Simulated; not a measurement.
# Te2AgSbSe4Ti2, PBE: a self-consistent calculation at fixed positions

Program: an electronic-structure code (development build), plane waves with its own PAW datasets. The cell is a stack of two films. It was generated, and needn't be a real material.

## Input

Lengths are in Å, energies in eV and positions fractional. Keys for the starting density, mixing and convergence are left out.

```yaml
crystal:
  lattice:
    - [3.852715, 0.027813, -0.004798]
    - [-1.902271, 3.292641, -0.000517]
    - [-0.023324, -0.016367, 18.771837]
  atoms:
    - { symbol: Te, position: [0.276962, 0.085181, 0.276777] }
    - { symbol: Te, position: [0.92611, 0.416901, 0.054169] }
    - { symbol: Ag, position: [0.581959, 0.736561, 0.16344] }
    - { symbol: Sb, position: [0.901424, 0.384983, 0.38218] }
    - { symbol: Se, position: [0.618939, 0.70196, 0.662101] }
    - { symbol: Se, position: [0.634445, 0.72092, 0.92087] }
    - { symbol: Se, position: [0.95045, 0.381434, 0.533141] }
    - { symbol: Se, position: [0.959704, 0.385012, 0.790207] }
    - { symbol: Ti, position: [0.316854, 0.05713, 0.595359] }
    - { symbol: Ti, position: [0.298088, 0.067509, 0.852275] }
kpoints:
  mp_grid: { grid: [5, 5, 1], shift: [0.0, 0.0, 0.0] }
magnetization:
  spin_polarized: false
scf:
  occupations: { method: fermi_dirac, width: 0.015 }
  lower_state_search: "off"
hamiltonian:
  pseudopotentials: { kind: paw }
  xc: pbe
basis:
  ecutwfc: 420
```

## Result

- Free energy: -54914.4045 eV per cell, -5491.4405 eV per atom (its zero depends on the PAW datasets)
- Energy extrapolated to zero smearing: -54914.4004 eV per cell
- Valence electrons: 154
- k-points at the start of the run: 13
- Spin: not polarised

Electrons near each atom are the smooth valence density's integral over a sphere (radii in Å: Te 1.40, Ag 1.40, Sb 1.40, Se 1.40, Ti 1.40). The spheres may overlap, only waves up to 11 Å⁻¹ are summed, and the values aren't ionic charges.

| Atom | Electrons |
|---|---|
| Te 1 | 14.07 |
| Te 2 | 13.90 |
| Ag 3 | 17.90 |
| Sb 4 | 12.97 |
| Se 5 | 15.14 |
| Se 6 | 15.10 |
| Se 7 | 15.23 |
| Se 8 | 15.17 |
| Ti 9 | 11.06 |
| Ti 10 | 11.03 |

Long-wave Fourier components of the smooth valence density, as its integral over the cell times exp(-iG·r), in electrons:

| h k l | d, Å | Re | Im |
|---|---|---|---|
| 0 0 1 | 18.772 | 2.46 | 8.93 |
| 0 0 2 | 9.386 | -6.66 | -5.93 |
| 0 0 3 | 6.257 | -8.82 | 16.3 |
| 0 0 4 | 4.693 | -20.3 | -14.7 |
| 0 0 5 | 3.754 | 3.85 | 3.60 |
| 1 0 0 | 3.350 | 3.95 | 15.2 |
| 1 -1 0 | 3.308 | -8.75 | 9.59 |
| 0 1 0 | 3.306 | -16.7 | -2.09 |
| 1 0 -1 | 3.300 | -8.62 | 5.36 |
| 1 0 1 | 3.296 | -15.3 | 9.42 |
| 1 -1 -1 | 3.258 | 15.0 | 6.38 |
| 0 1 -1 | 3.257 | 0.50 | 21.9 |
| 1 -1 1 | 3.257 | 10.5 | 8.91 |
| 0 1 1 | 3.255 | -1.88 | 13.6 |

This state isn't known to be the ground state.
